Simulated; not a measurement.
# CdH2, PBEsol: a self-consistent calculation at fixed positions

Program: an electronic-structure code (development build), plane waves with its own PAW datasets. The cell is a known structure type with other elements put in, at an estimated volume. It was generated, and needn't be a real material.

## Input

Lengths are in Å, energies in eV and positions fractional. Keys for the starting density, mixing and convergence are left out.

```yaml
crystal:
  lattice:
    - [0.0, 2.463309, 2.463309]
    - [2.463309, 0.0, 2.463309]
    - [2.463309, 2.463309, 0.0]
  atoms:
    - { symbol: Cd, position: [0.0, 0.0, 0.0] }
    - { symbol: H, position: [0.25, 0.25, 0.25] }
    - { symbol: H, position: [0.75, 0.75, 0.75] }
kpoints:
  mp_grid: { grid: [6, 6, 6], shift: [0.0, 0.0, 0.0] }
magnetization:
  spin_polarized: false
scf:
  occupations: { method: gaussian, width: 0.2915 }
  lower_state_search: "off"
hamiltonian:
  pseudopotentials: { kind: paw }
  xc: pbesol
basis:
  ecutwfc: 420
```

## Result

- Free energy: -8213.7802 eV per cell, -2737.9267 eV per atom (its zero depends on the PAW datasets)
- Energy extrapolated to zero smearing: -8213.7676 eV per cell
- Valence electrons: 22
- k-points at the start of the run: 16
- Spin: not polarised

Electrons near each atom are the smooth valence density's integral over a sphere (radii in Å: Cd 1.40, H 0.66). The spheres may overlap, only waves up to 11 Å⁻¹ are summed, and the values aren't ionic charges.

| Atom | Electrons |
|---|---|
| Cd 1 | 18.74 |
| H 2 | 0.62 |
| H 3 | 0.62 |

Long-wave Fourier components of the smooth valence density, as its integral over the cell times exp(-iG·r), in electrons:

| h k l | d, Å | Re | Im |
|---|---|---|---|
| 0 0 1 | 2.844 | 12.9 | 0.00 |
| 0 1 0 | 2.844 | 12.9 | 0.00 |
| 1 0 0 | 2.844 | 12.9 | 0.00 |
| 1 1 1 | 2.844 | 12.9 | 0.00 |
| 0 1 1 | 2.463 | 10.4 | 0.00 |
| 1 0 1 | 2.463 | 10.4 | 0.00 |
| 1 1 0 | 2.463 | 10.4 | 0.00 |
| 0 1 -1 | 1.742 | 8.31 | 0.00 |
| 1 0 -1 | 1.742 | 8.31 | 0.00 |
| 1 1 2 | 1.742 | 8.31 | 0.00 |
| 1 2 1 | 1.742 | 8.31 | 0.00 |
| 1 -1 0 | 1.742 | 8.31 | 0.00 |
| 2 1 1 | 1.742 | 8.31 | 0.00 |
| 0 1 2 | 1.485 | 5.76 | 0.00 |

This state isn't known to be the ground state.
